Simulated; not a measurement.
# FSnCa3, PBE: a self-consistent calculation at fixed positions

Program: an electronic-structure code (development build), plane waves with its own PAW datasets. The cell is a known structure type with other elements put in, then strained and with its atoms displaced. It was generated, and needn't be a real material.

## Input

Lengths are in Å, energies in eV and positions fractional. Keys for the starting density, mixing and convergence are left out.

```yaml
crystal:
  lattice:
    - [4.940214, 0.059919, -0.021266]
    - [0.059919, 4.969025, 0.095129]
    - [-0.021266, 0.095129, 5.183667]
  atoms:
    - { symbol: F, position: [0.993554, 0.012936, 0.029177] }
    - { symbol: Sn, position: [0.519159, 0.514018, 0.444204] }
    - { symbol: Ca, position: [0.994525, 0.526186, 0.53435] }
    - { symbol: Ca, position: [0.503894, 0.02034, 0.521451] }
    - { symbol: Ca, position: [0.506877, 0.544375, 0.94187] }
kpoints:
  mp_grid: { grid: [4, 4, 4], shift: [0.0, 0.5, 0.5] }
magnetization:
  spin_polarized: false
scf:
  occupations: { method: fermi_dirac }
  lower_state_search: "off"
hamiltonian:
  pseudopotentials: { kind: paw }
  xc: pbe
basis:
  ecutwfc: 420
```

## Result

- Free energy: -12278.3431 eV per cell, -2455.6686 eV per atom (its zero depends on the PAW datasets)
- Energy extrapolated to zero smearing: -12278.3050 eV per cell
- Valence electrons: 51
- k-points at the start of the run: 32
- Spin: not polarised

Electrons near each atom are the smooth valence density's integral over a sphere (radii in Å: F 0.96, Sn 1.40, Ca 1.40). The spheres may overlap, only waves up to 11 Å⁻¹ are summed, and the values aren't ionic charges.

| Atom | Electrons |
|---|---|
| F 1 | 6.56 |
| Sn 2 | 13.14 |
| Ca 3 | 8.83 |
| Ca 4 | 8.81 |
| Ca 5 | 8.72 |

Long-wave Fourier components of the smooth valence density, as its integral over the cell times exp(-iG·r), in electrons:

| h k l | d, Å | Re | Im |
|---|---|---|---|
| 0 0 1 | 5.181 | -12.6 | 0.28 |
| 0 1 0 | 4.965 | -12.3 | 2.86 |
| 1 0 0 | 4.939 | -12.5 | 2.45 |
| 0 1 1 | 3.654 | 8.66 | -0.43 |
| 1 0 -1 | 3.591 | 8.85 | -1.31 |
| 1 0 1 | 3.559 | 9.34 | -0.64 |
| 1 1 0 | 3.545 | 8.86 | -2.46 |
| 0 1 -1 | 3.519 | 9.58 | 0.69 |
| 1 -1 0 | 3.460 | 9.10 | 0.01 |
| 1 1 1 | 2.954 | 13.5 | -5.53 |
| 1 -1 -1 | 2.921 | 13.7 | 7.40 |
| 1 1 -1 | 2.898 | 13.8 | 1.84 |
| 1 -1 1 | 2.835 | 13.2 | 0.07 |
| 0 0 2 | 2.590 | 23.0 | 2.36 |

This state isn't known to be the ground state.
